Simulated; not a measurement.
# DyGa5Rh, PBE: a self-consistent calculation at fixed positions

Program: an electronic-structure code (development build), plane waves with its own PAW datasets. The cell is a known structure type with other elements put in, at an estimated volume. It was generated, and needn't be a real material.

## Input

Lengths are in Å, energies in eV and positions fractional. Keys for the starting density, mixing and convergence are left out.

```yaml
crystal:
  lattice:
    - [4.383509, 0.0, 0.0]
    - [0.0, 4.383509, 0.0]
    - [0.0, 0.0, 6.848915]
  atoms:
    - { symbol: Dy, position: [0.0, 0.0, 0.0] }
    - { symbol: Ga, position: [0.0, 0.5, 0.313] }
    - { symbol: Ga, position: [0.5, 0.0, 0.313] }
    - { symbol: Ga, position: [0.0, 0.5, 0.687] }
    - { symbol: Ga, position: [0.5, 0.0, 0.687] }
    - { symbol: Ga, position: [0.5, 0.5, 0.0] }
    - { symbol: Rh, position: [0.0, 0.0, 0.5] }
kpoints:
  mp_grid: { grid: [4, 4, 3], shift: [0.0, 0.0, 0.5] }
magnetization:
  spin_polarized: false
scf:
  occupations: { method: cold, width: 0.2764 }
  lower_state_search: "off"
hamiltonian:
  pseudopotentials: { kind: paw }
  xc: pbe
basis:
  ecutwfc: 420
```

## Result

- Free energy: -35923.3586 eV per cell, -5131.9084 eV per atom (its zero depends on the PAW datasets)
- Energy extrapolated to zero smearing: -35923.2945 eV per cell
- Valence electrons: 102
- k-points at the start of the run: 12
- Spin: not polarised

Electrons near each atom are the smooth valence density's integral over a sphere (radii in Å: Dy 1.40, Ga 1.40, Rh 1.40). The spheres may overlap, only waves up to 11 Å⁻¹ are summed, and the values aren't ionic charges.

| Atom | Electrons |
|---|---|
| Dy 1 | 17.93 |
| Ga 2 | 12.05 |
| Ga 3 | 12.05 |
| Ga 4 | 12.05 |
| Ga 5 | 12.05 |
| Ga 6 | 11.85 |
| Rh 7 | 16.57 |

Long-wave Fourier components of the smooth valence density, as its integral over the cell times exp(-iG·r), in electrons:

| h k l | d, Å | Re | Im |
|---|---|---|---|
| 0 0 1 | 6.849 | -3.92 | 0.00 |
| 0 1 0 | 4.383 | 18.6 | 0.00 |
| 1 0 0 | 4.383 | 18.6 | 0.00 |
| 0 1 1 | 3.692 | -8.13 | 0.00 |
| 0 1 -1 | 3.692 | -8.13 | 0.00 |
| 1 0 1 | 3.692 | -8.13 | 0.00 |
| 1 0 -1 | 3.692 | -8.13 | 0.00 |
| 0 0 2 | 3.425 | 8.16 | 0.00 |
| 1 1 0 | 3.100 | -3.83 | 0.00 |
| 1 -1 0 | 3.100 | -3.83 | 0.00 |
| 1 1 1 | 2.824 | 24.2 | 0.00 |
| 1 1 -1 | 2.824 | 24.2 | 0.00 |
| 1 -1 1 | 2.824 | 24.2 | 0.00 |
| 1 -1 -1 | 2.824 | 24.2 | 0.00 |

This state isn't known to be the ground state.
